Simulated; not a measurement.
# Br2Pd2Cl2, a composed functional: a self-consistent calculation at fixed positions

Program: an electronic-structure code (development build), plane waves with its own PAW datasets. The cell is a known structure type with other elements put in, at an estimated volume. It was generated, and needn't be a real material.

## Input

Lengths are in Å, energies in eV and positions fractional. Keys for the starting density, mixing and convergence are left out.

```yaml
crystal:
  lattice:
    - [4.036673, 0.0, 0.0]
    - [0.0, 3.49845, 0.0]
    - [0.0, 0.0, 8.023695]
  atoms:
    - { symbol: Br, position: [0.0, 0.5, 0.121] }
    - { symbol: Br, position: [0.5, 0.0, 0.879] }
    - { symbol: Pd, position: [0.0, 0.0, 0.97] }
    - { symbol: Pd, position: [0.5, 0.5, 0.03] }
    - { symbol: Cl, position: [0.0, 0.0, 0.345] }
    - { symbol: Cl, position: [0.5, 0.5, 0.655] }
kpoints:
  mp_grid: { grid: [3, 3, 1], shift: [0, 0, 0] }
magnetization:
  spin_polarized: false
scf:
  occupations: { method: cold, width: 0.0717 }
hamiltonian:
  pseudopotentials: { kind: paw }
  xc:
    exchange: pbe
    correlation: pbe
    exx: { coeff: 0.118, omega: 0.179 }
basis:
  ecutwfc: 420
```

## Result

The hybrid ran on the mesh above. Its free energy and density were then corrected to a 5×5×3 mesh, by adding the change that a PBE run showed between the two meshes.

- Free energy: -21662.5085 eV per cell, -3610.4181 eV per atom (its zero depends on the PAW datasets)
- Valence electrons: 64
- k-points at the start of the run: 4
- Spin: not polarised

Electrons near each atom are the smooth valence density's integral over a sphere (radii in Å: Br 1.40, Pd 1.40, Cl 1.28). The spheres may overlap, only waves up to 11 Å⁻¹ are summed, and the values aren't ionic charges.

| Atom | Electrons |
|---|---|
| Br 1 | 7.68 |
| Br 2 | 7.68 |
| Pd 3 | 18.78 |
| Pd 4 | 18.78 |
| Cl 5 | 6.22 |
| Cl 6 | 6.22 |

Long-wave Fourier components of the smooth valence density, as its integral over the cell times exp(-iG·r), in electrons:

| h k l | d, Å | Re | Im |
|---|---|---|---|
| 0 0 1 | 8.024 | 34.4 | 0.00 |
| 0 0 2 | 4.012 | 22.8 | 0.00 |
| 1 0 1 | 3.606 | 0.00 | -7.29 |
| 1 0 -1 | 3.606 | 0.00 | 7.29 |
| 0 1 1 | 3.207 | 0.00 | 2.37 |
| 0 1 -1 | 3.207 | 0.00 | -2.37 |
| 1 0 2 | 2.845 | 0.00 | 9.13 |
| 1 0 -2 | 2.845 | 0.00 | -9.13 |
| 0 0 3 | 2.675 | 20.9 | 0.00 |
| 1 1 0 | 2.644 | 22.4 | 0.00 |
| 1 -1 0 | 2.644 | 22.4 | 0.00 |
| 0 1 2 | 2.637 | 0.00 | 17.2 |
| 0 1 -2 | 2.637 | 0.00 | -17.2 |
| 1 1 1 | 2.511 | 14.0 | 0.00 |

This state isn't known to be the ground state.
